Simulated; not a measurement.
# BiCu, a composed functional: a self-consistent calculation at fixed positions

Program: an electronic-structure code (development build), plane waves with its own PAW datasets. The cell is a known structure type with other elements put in, at an estimated volume. It was generated, and needn't be a real material.

## Input

Lengths are in Å, energies in eV and positions fractional. Keys for the starting density, mixing and convergence are left out.

```yaml
crystal:
  lattice:
    - [0.0, 2.90112, 2.90112]
    - [2.90112, 0.0, 2.90112]
    - [2.90112, 2.90112, 0.0]
  atoms:
    - { symbol: Bi, position: [0.0, 0.0, 0.0] }
    - { symbol: Cu, position: [0.5, 0.5, 0.5] }
kpoints:
  mp_grid: { grid: [5, 5, 5], shift: [0.0, 0.0, 0.0] }
magnetization:
  spin_polarized: false
scf:
  occupations: { method: fermi_dirac }
  lower_state_search: "off"
hamiltonian:
  pseudopotentials: { kind: paw }
  xc: { exchange: { rpbe: 0.89, b88: 0.11 }, correlation: vwn5 }
basis:
  ecutwfc: 420
```

## Result

- Free energy: -19177.1150 eV per cell, -9588.5575 eV per atom (its zero depends on the PAW datasets)
- Energy extrapolated to zero smearing: -19177.0987 eV per cell
- Valence electrons: 34
- k-points at the start of the run: 10
- Spin: not polarised

Electrons near each atom are the smooth valence density's integral over a sphere (radii in Å: Bi 1.40, Cu 1.40). The spheres may overlap, only waves up to 11 Å⁻¹ are summed, and the values aren't ionic charges.

| Atom | Electrons |
|---|---|
| Bi 1 | 12.74 |
| Cu 2 | 18.28 |

Long-wave Fourier components of the smooth valence density, as the integral over the cell of the density times exp(-iG·r), in electrons:

| h k l | d, Å | Re | Im |
|---|---|---|---|
| 0 1 0 | 3.350 | -6.47 | 0.00 |
| 1 0 0 | 3.350 | -6.47 | 0.00 |
| 0 0 1 | 3.350 | -6.47 | 0.00 |
| 1 1 1 | 3.350 | -6.47 | 0.00 |
| 0 1 1 | 2.901 | 21.9 | 0.00 |
| 1 0 1 | 2.901 | 21.9 | 0.00 |
| 1 1 0 | 2.901 | 21.9 | 0.00 |
| 0 1 -1 | 2.051 | 16.2 | 0.00 |
| 1 0 -1 | 2.051 | 16.2 | 0.00 |
| 1 1 2 | 2.051 | 16.2 | 0.00 |
| 1 2 1 | 2.051 | 16.2 | 0.00 |
| 1 -1 0 | 2.051 | 16.2 | 0.00 |
| 2 1 1 | 2.051 | 16.2 | 0.00 |
| 0 2 1 | 1.749 | -6.86 | 0.00 |

This state isn't known to be the ground state.
